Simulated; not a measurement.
# Cs2MoNaF6, a composed functional: a self-consistent calculation at fixed positions

Program: an electronic-structure code (development build), plane waves with its own PAW datasets. The cell is a known structure type with other elements put in, then strained and with its atoms displaced. It was generated, and needn't be a real material.

## Input

Lengths are in Å, energies in eV and positions fractional. Keys for the starting density, mixing and convergence are left out.

```yaml
crystal:
  lattice:
    - [0.004744, 4.349254, 4.36235]
    - [4.338397, 0.006141, 4.360953]
    - [4.335508, 4.344968, 0.009029]
  atoms:
    - { symbol: Cs, position: [0.260498, 0.249065, 0.247811] }
    - { symbol: Cs, position: [0.745963, 0.760725, 0.738341] }
    - { symbol: Mo, position: [0.01239, 0.996031, 0.005265] }
    - { symbol: Na, position: [0.484982, 0.508175, 0.502203] }
    - { symbol: F, position: [0.770227, 0.219325, 0.244769] }
    - { symbol: F, position: [0.235038, 0.766297, 0.233542] }
    - { symbol: F, position: [0.232915, 0.765378, 0.763331] }
    - { symbol: F, position: [0.762997, 0.241281, 0.762653] }
    - { symbol: F, position: [0.237991, 0.227333, 0.776821] }
    - { symbol: F, position: [0.762597, 0.771742, 0.21887] }
kpoints:
  mp_grid: { grid: [4, 4, 4], shift: [0.0, 0.0, 0.0] }
magnetization:
  spin_polarized: false
scf:
  occupations: { method: fermi_dirac }
  lower_state_search: "off"
hamiltonian:
  pseudopotentials: { kind: paw }
  xc: { exchange: slater, correlation: pbe }
basis:
  ecutwfc: 420
```

## Result

- Free energy: -21849.5285 eV per cell, -2184.9529 eV per atom (its zero depends on the PAW datasets)
- Energy extrapolated to zero smearing: -21849.3293 eV per cell
- Valence electrons: 83
- k-points at the start of the run: 36
- Spin: not polarised

Electrons near each atom are the smooth valence density's integral over a sphere (radii in Å: Cs 1.40, Mo 1.40, Na 1.40, F 0.96). The spheres may overlap, only waves up to 11 Å⁻¹ are summed, and the values aren't ionic charges.

| Atom | Electrons |
|---|---|
| Cs 1 | 6.67 |
| Cs 2 | 6.67 |
| Mo 3 | 13.02 |
| Na 4 | 8.42 |
| F 5 | 6.67 |
| F 6 | 6.70 |
| F 7 | 6.66 |
| F 8 | 6.64 |
| F 9 | 6.68 |
| F 10 | 6.66 |

Long-wave Fourier components of the smooth valence density, as its integral over the cell times exp(-iG·r), in electrons:

| h k l | d, Å | Re | Im |
|---|---|---|---|
| 1 1 1 | 5.025 | 6.37 | -1.07 |
| 1 0 0 | 5.018 | 6.21 | -1.52 |
| 0 1 0 | 5.016 | 8.20 | 0.72 |
| 0 0 1 | 5.011 | 7.01 | -0.21 |
| 1 1 0 | 4.357 | 20.2 | 0.56 |
| 1 0 1 | 4.344 | 19.9 | -1.28 |
| 0 1 1 | 4.335 | 20.1 | -0.93 |
| 2 1 1 | 3.080 | 9.81 | -0.75 |
| 1 2 1 | 3.076 | 10.2 | -2.05 |
| 0 1 -1 | 3.073 | 10.3 | 1.06 |
| 1 0 -1 | 3.070 | 10.1 | -0.08 |
| 1 1 2 | 3.069 | 9.79 | -0.23 |
| 1 -1 0 | 3.068 | 10.0 | 0.48 |
| 2 2 1 | 2.629 | -0.18 | -1.37 |

This state isn't known to be the ground state.
